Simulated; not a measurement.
# Na5SRuO2, PBE: a self-consistent calculation at fixed positions

Program: an electronic-structure code (development build), plane waves with its own PAW datasets. The cell is a crystal's, with a point defect. It was generated, and needn't be a real material.

## Input

Lengths are in Å, energies in eV and positions fractional. Keys for the starting density, mixing and convergence are left out.

```yaml
crystal:
  lattice:
    - [4.573695, 0.037919, -0.004383]
    - [0.037919, 4.541105, -0.056817]
    - [-0.00768, -0.099548, 8.084722]
  atoms:
    - { symbol: Na, position: [0.005502, 0.024469, 0.506294] }
    - { symbol: S, position: [0.501404, 0.5065, 0.501399] }
    - { symbol: Na, position: [0.00183, 0.496981, 0.263498] }
    - { symbol: Na, position: [0.503198, 0.993081, 0.29658] }
    - { symbol: Na, position: [0.008248, 0.496753, 0.714839] }
    - { symbol: Na, position: [0.438225, 0.019068, 0.749182] }
    - { symbol: Ru, position: [0.97757, 0.985841, 0.005686] }
    - { symbol: O, position: [0.008796, 0.00864, 0.217006] }
    - { symbol: O, position: [0.011484, 0.003435, 0.782041] }
kpoints:
  mp_grid: { grid: [4, 4, 3], shift: [0.5, 0.5, 0.0] }
magnetization:
  spin_polarized: false
scf:
  occupations: { method: fermi_dirac }
  lower_state_search: "off"
hamiltonian:
  pseudopotentials: { kind: paw }
  xc: pbe
basis:
  ecutwfc: 420
```

## Result

- Free energy: -15349.2677 eV per cell, -1705.4742 eV per atom (its zero depends on the PAW datasets)
- Energy extrapolated to zero smearing: -15349.1579 eV per cell
- Valence electrons: 79
- k-points at the start of the run: 24
- Spin: not polarised

Electrons near each atom are the smooth valence density's integral over a sphere (radii in Å: Na 1.40, S 1.32, Ru 1.40, O 0.95). The spheres may overlap, only waves up to 11 Å⁻¹ are summed, and the values aren't ionic charges.

| Atom | Electrons |
|---|---|
| Na 1 | 8.41 |
| S 2 | 5.30 |
| Na 3 | 8.40 |
| Na 4 | 8.38 |
| Na 5 | 8.40 |
| Na 6 | 8.57 |
| Ru 7 | 15.92 |
| O 8 | 5.82 |
| O 9 | 5.76 |

Long-wave Fourier components of the smooth valence density, as its integral over the cell times exp(-iG·r), in electrons:

| h k l | d, Å | Re | Im |
|---|---|---|---|
| 0 0 1 | 8.083 | -1.56 | 0.06 |
| 1 0 0 | 4.573 | 27.0 | -2.34 |
| 0 1 0 | 4.540 | 26.3 | -1.14 |
| 0 0 2 | 4.041 | -13.5 | 0.50 |
| 0 1 -1 | 4.001 | 9.51 | 1.60 |
| 1 0 -1 | 3.983 | 6.90 | 1.87 |
| 1 0 1 | 3.978 | 13.6 | 1.79 |
| 0 1 1 | 3.917 | 11.5 | 2.21 |
| 1 1 0 | 3.249 | 1.85 | -1.94 |
| 1 -1 0 | 3.195 | 2.65 | -1.02 |
| 0 1 -2 | 3.056 | 5.77 | -3.05 |
| 1 1 -1 | 3.034 | 4.33 | 3.30 |
| 1 0 -2 | 3.031 | 4.33 | 11.1 |
| 1 0 2 | 3.026 | 4.11 | -2.07 |

This state isn't known to be the ground state.
